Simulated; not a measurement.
# Fe2Cu4F8, r2SCAN +U: a self-consistent calculation at fixed positions

Program: an electronic-structure code (development build), plane waves with its own PAW datasets. The cell is a known structure type with other elements put in, at an estimated volume. It was generated, and needn't be a real material.

## Input

Lengths are in Å, energies in eV and positions fractional. Keys for the starting density, mixing and convergence are left out.

```yaml
crystal:
  lattice:
    - [3.02197205, 0.0, 0.0]
    - [1.51098652, -4.98732697, 0.0]
    - [0.0, 0.0, -10.21824028]
  atoms:
    - { symbol: Fe, position: [0.1128, 0.7744, 0.75] }
    - { symbol: Fe, position: [0.8872, 0.2256, 0.25] }
    - { symbol: Cu, position: [0.3686, 0.2628, 0.9286] }
    - { symbol: Cu, position: [0.6314, 0.7372, 0.4286] }
    - { symbol: Cu, position: [0.6314, 0.7372, 0.0714] }
    - { symbol: Cu, position: [0.3686, 0.2628, 0.5714] }
    - { symbol: F, position: [0.0, 0.0, 0.0] }
    - { symbol: F, position: [0.0, 0.0, 0.5] }
    - { symbol: F, position: [0.4656, 0.0688, 0.75] }
    - { symbol: F, position: [0.5344, 0.9312, 0.25] }
    - { symbol: F, position: [0.264, 0.472, 0.3891] }
    - { symbol: F, position: [0.736, 0.528, 0.8891] }
    - { symbol: F, position: [0.736, 0.528, 0.6109] }
    - { symbol: F, position: [0.264, 0.472, 0.1109] }
kpoints:
  mp_grid: { grid: [6, 4, 2], shift: [0.5, 0.0, 0.5] }
magnetization:
  spin_polarized: false
scf:
  occupations: { method: fermi_dirac }
  lower_state_search: "off"
hamiltonian:
  pseudopotentials: { kind: paw }
  xc: r2scan
  hubbard:
    projectors: all-electron-ortho-atomic
    sites:
      - { species: Cu, l: d, u_eff: 5.95 }
      - { species: Fe, l: d, u_eff: 6.07 }
basis:
  ecutwfc: 500
```

## Result

- Free energy: -41958.1026 eV per cell, -2997.0073 eV per atom (its zero depends on the PAW datasets)
- Energy extrapolated to zero smearing: -41958.0808 eV per cell
- Valence electrons: 164
- k-points at the start of the run: 12
- Spin: not polarised

Electrons near each atom are the smooth valence density's integral over a sphere (radii in Å: Fe 1.40, Cu 1.40, F 0.96). The spheres may overlap, only waves up to 11 Å⁻¹ are summed, and the values aren't ionic charges.

| Atom | Electrons |
|---|---|
| Fe 1 | 14.85 |
| Fe 2 | 14.85 |
| Cu 3 | 18.74 |
| Cu 4 | 18.74 |
| Cu 5 | 18.74 |
| Cu 6 | 18.74 |
| F 7 | 6.75 |
| F 8 | 6.75 |
| F 9 | 6.75 |
| F 10 | 6.75 |
| F 11 | 6.74 |
| F 12 | 6.74 |
| F 13 | 6.74 |
| F 14 | 6.74 |

Eigenvalues of the Hubbard occupation matrices (for one spin):

- Fe 1 3d: 0.09 0.09 1.00 1.00 1.00
- Fe 2 3d: 0.09 0.09 1.00 1.00 1.00
- Cu 3 3d: 0.98 0.99 1.00 1.00 1.00
- Cu 4 3d: 0.98 0.99 1.00 1.00 1.00
- Cu 5 3d: 0.98 0.99 1.00 1.00 1.00
- Cu 6 3d: 0.98 0.99 1.00 1.00 1.00

Long-wave Fourier components of the smooth valence density, as its integral over the cell times exp(-iG·r), in electrons:

| h k l | d, Å | Re | Im |
|---|---|---|---|
| 0 0 2 | 5.109 | 20.0 | 0.00 |
| 0 1 0 | 4.987 | -2.07 | 0.00 |
| 0 1 1 | 4.482 | 5.19 | 0.00 |
| 0 1 -1 | 4.482 | -5.19 | 0.00 |
| 0 1 2 | 3.569 | -9.73 | 0.00 |
| 0 1 -2 | 3.569 | -9.73 | 0.00 |
| 1 0 0 | 2.892 | -23.7 | 0.00 |
| 1 1 0 | 2.892 | -23.7 | 0.00 |
| 0 1 3 | 2.813 | 69.1 | 0.00 |
| 0 1 -3 | 2.813 | -69.1 | 0.00 |
| 1 0 1 | 2.783 | 21.2 | 0.00 |
| 1 0 -1 | 2.783 | -21.2 | 0.00 |
| 1 1 1 | 2.783 | -21.2 | 0.00 |
| 1 1 -1 | 2.783 | 21.2 | 0.00 |

A later search on this cell and these settings reached a state 183 meV per atom lower, so the state above isn't the ground state.
